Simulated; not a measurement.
# ReO6YSr2, a composed functional: a self-consistent calculation at fixed positions

Program: an electronic-structure code (development build), plane waves with its own PAW datasets. The cell is strained, with displaced atoms. It was generated, and needn't be a real material.

## Input

Lengths are in Å, energies in eV and positions fractional. Keys for the starting density, mixing and convergence are left out.

```yaml
crystal:
  lattice:
    - [-0.02427, 3.986945, 3.980213]
    - [3.97509, -0.007183, 3.963125]
    - [3.986717, 3.981484, -0.01881]
  atoms:
    - { symbol: Re, position: [0.008372, 0.990402, 0.987908] }
    - { symbol: O, position: [0.739168, 0.252305, 0.254345] }
    - { symbol: O, position: [0.241082, 0.757988, 0.251611] }
    - { symbol: O, position: [0.240917, 0.743535, 0.762488] }
    - { symbol: O, position: [0.736423, 0.263688, 0.746393] }
    - { symbol: O, position: [0.255955, 0.236018, 0.746304] }
    - { symbol: O, position: [0.757106, 0.736976, 0.247456] }
    - { symbol: "Y", position: [0.500576, 0.493189, 0.500824] }
    - { symbol: Sr, position: [0.253263, 0.260922, 0.242349] }
    - { symbol: Sr, position: [0.754568, 0.741568, 0.744343] }
kpoints:
  mp_grid: { grid: [4, 4, 4], shift: [0.0, 0.0, 0.0] }
magnetization:
  spin_polarized: false
scf:
  occupations: { method: tetrahedron }
  lower_state_search: "off"
hamiltonian:
  pseudopotentials: { kind: paw }
  xc: { exchange: r2scan, correlation: pbesol }
basis:
  ecutwfc: 500
```

## Result

- Free energy: -25313.6032 eV per cell, -2531.3603 eV per atom (its zero depends on the PAW datasets)
- Valence electrons: 82
- k-points at the start of the run: 36
- Spin: not polarised

Electrons near each atom are the smooth valence density's integral over a sphere (radii in Å: Re 1.40, O 0.95, Y 1.40, Sr 1.40). The spheres may overlap, only waves up to 11 Å⁻¹ are summed, and the values aren't ionic charges.

| Atom | Electrons |
|---|---|
| Re 1 | 14.21 |
| O 2 | 5.82 |
| O 3 | 5.82 |
| O 4 | 5.87 |
| O 5 | 5.85 |
| O 6 | 5.85 |
| O 7 | 5.83 |
| Y 8 | 10.41 |
| Sr 9 | 8.01 |
| Sr 10 | 8.01 |

Long-wave Fourier components of the smooth valence density, as its integral over the cell times exp(-iG·r), in electrons:

| h k l | d, Å | Re | Im |
|---|---|---|---|
| 1 0 0 | 4.622 | 3.20 | -0.50 |
| 0 0 1 | 4.614 | 3.45 | 0.79 |
| 0 1 0 | 4.596 | 2.03 | 0.31 |
| 1 1 1 | 4.585 | 3.99 | 0.64 |
| 0 1 1 | 3.993 | 15.4 | 2.09 |
| 1 0 1 | 3.988 | 15.5 | -0.96 |
| 1 1 0 | 3.981 | 15.5 | 1.12 |
| 1 0 -1 | 2.832 | 12.4 | -1.45 |
| 1 -1 0 | 2.826 | 12.4 | -3.99 |
| 0 1 -1 | 2.818 | 12.3 | 0.35 |
| 1 1 2 | 2.817 | 12.2 | 2.65 |
| 2 1 1 | 2.817 | 12.3 | 0.12 |
| 1 2 1 | 2.807 | 12.2 | -0.66 |
| 1 -1 -1 | 2.415 | 1.56 | -1.04 |

This state isn't known to be the ground state.
